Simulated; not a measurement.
# NiCl2, a composed functional: a self-consistent calculation at fixed positions

Program: an electronic-structure code (development build), plane waves with its own PAW datasets. The cell is a known structure type with other elements put in, at an estimated volume. It was generated, and needn't be a real material.

## Input

Lengths are in Å, energies in eV and positions fractional. Keys for the starting density, mixing and convergence are left out.

```yaml
crystal:
  lattice:
    - [3.52436792, 0.0, 0.0]
    - [-1.76218396, 3.05219455, 0.0]
    - [-1.76218396, 1.0173952, 5.73970081]
  atoms:
    - { symbol: Ni, position: [0.0, 0.0, 0.0] }
    - { symbol: Cl, position: [0.58913, 0.41087, 0.7674] }
    - { symbol: Cl, position: [0.41087, 0.58913, 0.2326] }
kpoints:
  mp_grid: { grid: [6, 6, 3], shift: [0.5, 0.5, 0.5] }
magnetization:
  spin_polarized: false
scf:
  occupations: { method: fermi_dirac }
  lower_state_search: "off"
hamiltonian:
  pseudopotentials: { kind: paw }
  xc:
    exchange: { pbe: { weight: 1.0, kappa: 0.943, mu: 0.2743 } }
    correlation: lda
basis:
  ecutwfc: 420
```

## Result

- Free energy: -8115.9565 eV per cell, -2705.3188 eV per atom (its zero depends on the PAW datasets)
- Energy extrapolated to zero smearing: -8115.8478 eV per cell
- Valence electrons: 32
- k-points at the start of the run: 33
- Spin: not polarised

Electrons near each atom are the smooth valence density's integral over a sphere (radii in Å: Ni 1.38, Cl 1.28). The spheres may overlap, only waves up to 11 Å⁻¹ are summed, and the values aren't ionic charges.

| Atom | Electrons |
|---|---|
| Ni 1 | 17.34 |
| Cl 2 | 6.25 |
| Cl 3 | 6.25 |

Long-wave Fourier components of the smooth valence density, as its integral over the cell times exp(-iG·r), in electrons:

| h k l | d, Å | Re | Im |
|---|---|---|---|
| 0 0 1 | 5.740 | 17.6 | 0.00 |
| 0 1 0 | 3.005 | 7.59 | 0.00 |
| 1 0 0 | 3.005 | 7.59 | 0.00 |
| 1 -1 -1 | 3.005 | 7.59 | 0.00 |
| 0 1 1 | 2.877 | 16.1 | 0.00 |
| 1 0 -1 | 2.877 | 16.1 | 0.00 |
| 1 -1 0 | 2.877 | 16.1 | 0.00 |
| 0 0 2 | 2.870 | 6.87 | 0.00 |
| 1 0 1 | 2.490 | 9.06 | 0.00 |
| 1 -1 -2 | 2.490 | 9.06 | 0.00 |
| 0 1 -1 | 2.490 | 9.06 | 0.00 |
| 0 1 2 | 2.284 | 15.6 | 0.00 |
| 1 0 -2 | 2.284 | 15.6 | 0.00 |
| 1 -1 1 | 2.284 | 15.6 | 0.00 |

This state isn't known to be the ground state.
